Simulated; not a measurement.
# RhO2, r2SCAN with spin-orbit coupling: a self-consistent calculation at fixed positions

Program: an electronic-structure code (development build), plane waves with its own PAW datasets. The cell is a crystal's, with a point defect. It was generated, and needn't be a real material.

## Input

Lengths are in Å, energies in eV and positions fractional. Keys for the starting density, mixing and convergence are left out.

```yaml
crystal:
  lattice:
    - [2.977093, 0.059392, 0.018305]
    - [-1.437112, 2.50197, 0.026406]
    - [-0.000229, -1.611374, 5.548736]
  atoms:
    - { symbol: Rh, position: [0.480193, 0.011211, 0.485533], spin: 1, spin_axis: [0.99978, 0.01995, 0.00615] }
    - { symbol: O, position: [0.093615, 0.240012, 0.325699] }
    - { symbol: O, position: [0.858864, 0.810605, 0.664386] }
kpoints:
  mp_grid: { grid: [7, 7, 3], shift: [0.0, 0.0, 0.0] }
magnetization:
  noncollinear: true
  spin_orbit: true
scf:
  occupations: { method: fermi_dirac, width: 0.0432 }
hamiltonian:
  pseudopotentials: { kind: paw_fr }
  xc: r2scan
basis:
  ecutwfc: 500
```

## Result

- Free energy: -7542.2416 eV per cell, -2514.0805 eV per atom (its zero depends on the PAW datasets)
- Energy extrapolated to zero smearing: -7542.2371 eV per cell
- Valence electrons: 29
- k-points at the start of the run: 147
- Spin: spinor wavefunctions
- Total spin moment of the cell: about (0.7, 0.0, 0.0) μB

Electrons near each atom are the smooth valence density's integral over a sphere (radii in Å: Rh 1.40, O 0.95). The spheres may overlap, only waves up to 11 Å⁻¹ are summed, and the values aren't ionic charges. The spin moments are the program's own, under a smooth weight round each atom that overlaps its neighbours', so an atom can show some of a neighbour's spin and they needn't add up to the total.

| Atom | Electrons | Spin moment (x, y, z), μB |
|---|---|---|
| Rh 1 | 17.29 | 0.38, 0.01, 0.00 |
| O 2 | 5.79 | 0.21, 0.00, 0.00 |
| O 3 | 5.73 | 0.16, 0.00, 0.00 |

Long-wave Fourier components of the smooth valence density, as its integral over the cell times exp(-iG·r), in electrons:

| h k l | d, Å | Re | Im |
|---|---|---|---|
| 0 0 1 | 5.571 | -19.7 | -1.45 |
| 0 0 2 | 2.785 | 5.31 | 1.53 |
| 1 0 0 | 2.589 | -3.32 | -0.27 |
| 1 -1 0 | 2.494 | -2.69 | 0.20 |
| 0 1 -1 | 2.491 | -3.09 | 0.34 |
| 1 0 -1 | 2.475 | 10.6 | 0.50 |
| 0 1 0 | 2.439 | 10.3 | -0.88 |
| 1 -1 1 | 2.411 | 8.95 | 2.68 |
| 1 0 1 | 2.238 | 1.23 | 0.51 |
| 1 -1 -1 | 2.162 | 1.71 | -0.87 |
| 0 1 -2 | 2.138 | 1.11 | -0.49 |
| 0 1 1 | 2.044 | -12.8 | 0.61 |
| 1 0 -2 | 2.034 | -12.7 | -0.12 |
| 1 -1 2 | 2.009 | -11.4 | -4.49 |

This state isn't known to be the ground state.
